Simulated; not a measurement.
# B4Ag2, PBE: a self-consistent calculation at fixed positions

Program: an electronic-structure code (development build), plane waves with its own PAW datasets. The cell is strained, with displaced atoms. It was generated, and needn't be a real material.

## Input

Lengths are in Å, energies in eV and positions fractional. Keys for the starting density, mixing and convergence are left out.

```yaml
crystal:
  lattice:
    - [4.388741, 2.56229, -0.063163]
    - [-1.496423, 2.62033, 0.046833]
    - [-0.059398, 0.024111, 3.208927]
  atoms:
    - { symbol: B, position: [0.165902, 0.496515, 0.498942] }
    - { symbol: B, position: [0.65771, 0.994499, 0.517829] }
    - { symbol: B, position: [0.325599, 0.012246, 0.48767] }
    - { symbol: B, position: [0.830825, 0.47898, 0.463087] }
    - { symbol: Ag, position: [0.001973, 0.996856, 0.020358] }
    - { symbol: Ag, position: [0.495178, 0.489742, 0.017083] }
kpoints:
  mp_grid: { grid: [4, 6, 6], shift: [0.5, 0.5, 0.5] }
magnetization:
  spin_polarized: false
scf:
  occupations: { method: fermi_dirac }
  lower_state_search: "off"
hamiltonian:
  pseudopotentials: { kind: paw }
  xc: pbe
basis:
  ecutwfc: 420
```

## Result

- Free energy: -15798.2102 eV per cell, -2633.0350 eV per atom (its zero depends on the PAW datasets)
- Energy extrapolated to zero smearing: -15798.1729 eV per cell
- Valence electrons: 50
- k-points at the start of the run: 72
- Spin: not polarised

Electrons near each atom are the smooth valence density's integral over a sphere (radii in Å: B 1.15, Ag 1.40). The spheres may overlap, only waves up to 11 Å⁻¹ are summed, and the values aren't ionic charges.

| Atom | Electrons |
|---|---|
| B 1 | 3.60 |
| B 2 | 3.50 |
| B 3 | 3.63 |
| B 4 | 3.52 |
| Ag 5 | 18.74 |
| Ag 6 | 18.74 |

Long-wave Fourier components of the smooth valence density, as its integral over the cell times exp(-iG·r), in electrons:

| h k l | d, Å | Re | Im |
|---|---|---|---|
| 1 0 0 | 5.081 | -0.03 | -0.80 |
| 0 0 1 | 3.207 | 19.7 | -3.41 |
| 0 1 0 | 3.016 | 0.04 | -0.88 |
| 1 0 -1 | 2.743 | 0.03 | 0.03 |
| 1 0 1 | 2.682 | -0.01 | -0.79 |
| 1 1 0 | 2.605 | 20.2 | 1.02 |
| 1 -1 0 | 2.582 | 20.1 | -0.74 |
| 2 0 0 | 2.540 | 19.8 | 0.26 |
| 0 1 1 | 2.232 | -0.10 | -0.24 |
| 0 1 -1 | 2.163 | 0.04 | -0.24 |
| 1 -1 -1 | 2.051 | 18.6 | 1.38 |
| 1 1 1 | 2.037 | 18.1 | -1.06 |
| 2 0 -1 | 2.016 | 17.7 | 2.29 |
| 1 1 -1 | 2.008 | 17.9 | 2.85 |

This state isn't known to be the ground state.
